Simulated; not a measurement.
# Al2DyGe2, PBE: a self-consistent calculation at fixed positions

Program: an electronic-structure code (development build), plane waves with its own PAW datasets. The cell is a known structure type with other elements put in, then strained and with its atoms displaced. It was generated, and needn't be a real material.

## Input

Lengths are in Å, energies in eV and positions fractional. Keys for the starting density, mixing and convergence are left out.

```yaml
crystal:
  lattice:
    - [4.238719, 0.002769, -0.025668]
    - [-2.116961, 3.520324, 0.056372]
    - [-0.040817, 0.079941, 6.634008]
  atoms:
    - { symbol: Al, position: [0.344721, 0.648362, 0.637829] }
    - { symbol: Al, position: [0.643556, 0.309673, 0.326072] }
    - { symbol: Dy, position: [0.968492, 0.989352, 0.029779] }
    - { symbol: Ge, position: [0.373483, 0.682952, 0.244532] }
    - { symbol: Ge, position: [0.657715, 0.302992, 0.763561] }
kpoints:
  mp_grid: { grid: [5, 5, 3], shift: [0.5, 0.0, 0.0] }
magnetization:
  spin_polarized: false
scf:
  occupations: { method: fermi_dirac }
  lower_state_search: "off"
hamiltonian:
  pseudopotentials: { kind: paw }
  xc: pbe
basis:
  ecutwfc: 420
```

## Result

- Free energy: -20268.0759 eV per cell, -4053.6152 eV per atom (its zero depends on the PAW datasets)
- Energy extrapolated to zero smearing: -20267.6912 eV per cell
- Valence electrons: 54
- k-points at the start of the run: 38
- Spin: not polarised

Electrons near each atom are the smooth valence density's integral over a sphere (radii in Å: Al 1.40, Dy 1.40, Ge 1.40). The spheres may overlap, only waves up to 11 Å⁻¹ are summed, and the values aren't ionic charges.

| Atom | Electrons |
|---|---|
| Al 1 | 2.13 |
| Al 2 | 2.26 |
| Dy 3 | 18.08 |
| Ge 4 | 13.46 |
| Ge 5 | 13.17 |

Long-wave Fourier components of the smooth valence density, as the integral over the cell of the density times exp(-iG·r), in electrons:

| h k l | d, Å | Re | Im |
|---|---|---|---|
| 0 0 1 | 6.632 | 16.7 | -3.63 |
| 1 0 0 | 3.634 | -0.52 | 4.13 |
| 1 -1 0 | 3.629 | 2.91 | 3.47 |
| 0 1 0 | 3.521 | 5.43 | 0.50 |
| 0 0 2 | 3.316 | -8.33 | -4.12 |
| 1 -1 -1 | 3.215 | -4.21 | 6.05 |
| 1 0 1 | 3.190 | -1.83 | 2.39 |
| 1 0 -1 | 3.184 | 26.6 | 3.93 |
| 1 -1 1 | 3.153 | 29.0 | -3.55 |
| 0 1 1 | 3.142 | 30.5 | -1.39 |
| 0 1 -1 | 3.079 | -5.19 | 1.96 |
| 1 -1 -2 | 2.477 | 16.0 | 4.72 |
| 1 0 2 | 2.452 | 19.5 | -3.28 |
| 1 0 -2 | 2.447 | 21.4 | 5.20 |

This state isn't known to be the ground state. Spin polarisation was switched off, and a magnetic state may lie much lower.
